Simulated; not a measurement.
# IrHo3N, a composed functional: a self-consistent calculation at fixed positions

Program: an electronic-structure code (development build), plane waves with its own PAW datasets. The cell is a known structure type with other elements put in, at an estimated volume. It was generated, and needn't be a real material.

## Input

Lengths are in Å, energies in eV and positions fractional. Keys for the starting density, mixing and convergence are left out.

```yaml
crystal:
  lattice:
    - [4.664522, 0.0, 0.0]
    - [0.0, 4.664522, 0.0]
    - [0.0, 0.0, 4.664522]
  atoms:
    - { symbol: Ir, position: [0.0, 0.0, 0.0] }
    - { symbol: Ho, position: [0.0, 0.5, 0.5] }
    - { symbol: Ho, position: [0.5, 0.0, 0.5] }
    - { symbol: Ho, position: [0.5, 0.5, 0.0] }
    - { symbol: "N", position: [0.5, 0.5, 0.5] }
kpoints:
  mp_grid: { grid: [4, 4, 4], shift: [0.0, 0.0, 0.0] }
magnetization:
  spin_polarized: false
scf:
  occupations: { method: fermi_dirac }
  lower_state_search: "off"
hamiltonian:
  pseudopotentials: { kind: paw }
  xc: { exchange: { b88: 0.77, slater: 0.23 }, correlation: lda }
basis:
  ecutwfc: 420
```

## Result

- Free energy: -46416.3646 eV per cell, -9283.2729 eV per atom (its zero depends on the PAW datasets)
- Energy extrapolated to zero smearing: -46415.4396 eV per cell
- Valence electrons: 85
- k-points at the start of the run: 10
- Spin: not polarised

Electrons near each atom are the smooth valence density's integral over a sphere (radii in Å: Ir 1.40, Ho 1.40, N 1.02). The spheres may overlap, only waves up to 11 Å⁻¹ are summed, and the values aren't ionic charges.

| Atom | Electrons |
|---|---|
| Ir 1 | 15.78 |
| Ho 2 | 19.12 |
| Ho 3 | 19.12 |
| Ho 4 | 19.12 |
| N 5 | 4.98 |

Long-wave Fourier components of the smooth valence density, as its integral over the cell times exp(-iG·r), in electrons:

| h k l | d, Å | Re | Im |
|---|---|---|---|
| 0 0 1 | 4.665 | -7.85 | 0.00 |
| 0 1 0 | 4.665 | -7.85 | 0.00 |
| 1 0 0 | 4.665 | -7.85 | 0.00 |
| 0 1 1 | 3.298 | 0.29 | 0.00 |
| 0 1 -1 | 3.298 | 0.29 | 0.00 |
| 1 0 1 | 3.298 | 0.29 | 0.00 |
| 1 0 -1 | 3.298 | 0.29 | 0.00 |
| 1 1 0 | 3.298 | 0.29 | 0.00 |
| 1 -1 0 | 3.298 | 0.29 | 0.00 |
| 1 1 1 | 2.693 | 43.4 | 0.00 |
| 1 1 -1 | 2.693 | 43.4 | 0.00 |
| 1 -1 1 | 2.693 | 43.4 | 0.00 |
| 1 -1 -1 | 2.693 | 43.4 | 0.00 |
| 0 0 2 | 2.332 | 43.5 | 0.00 |

This state isn't known to be the ground state.
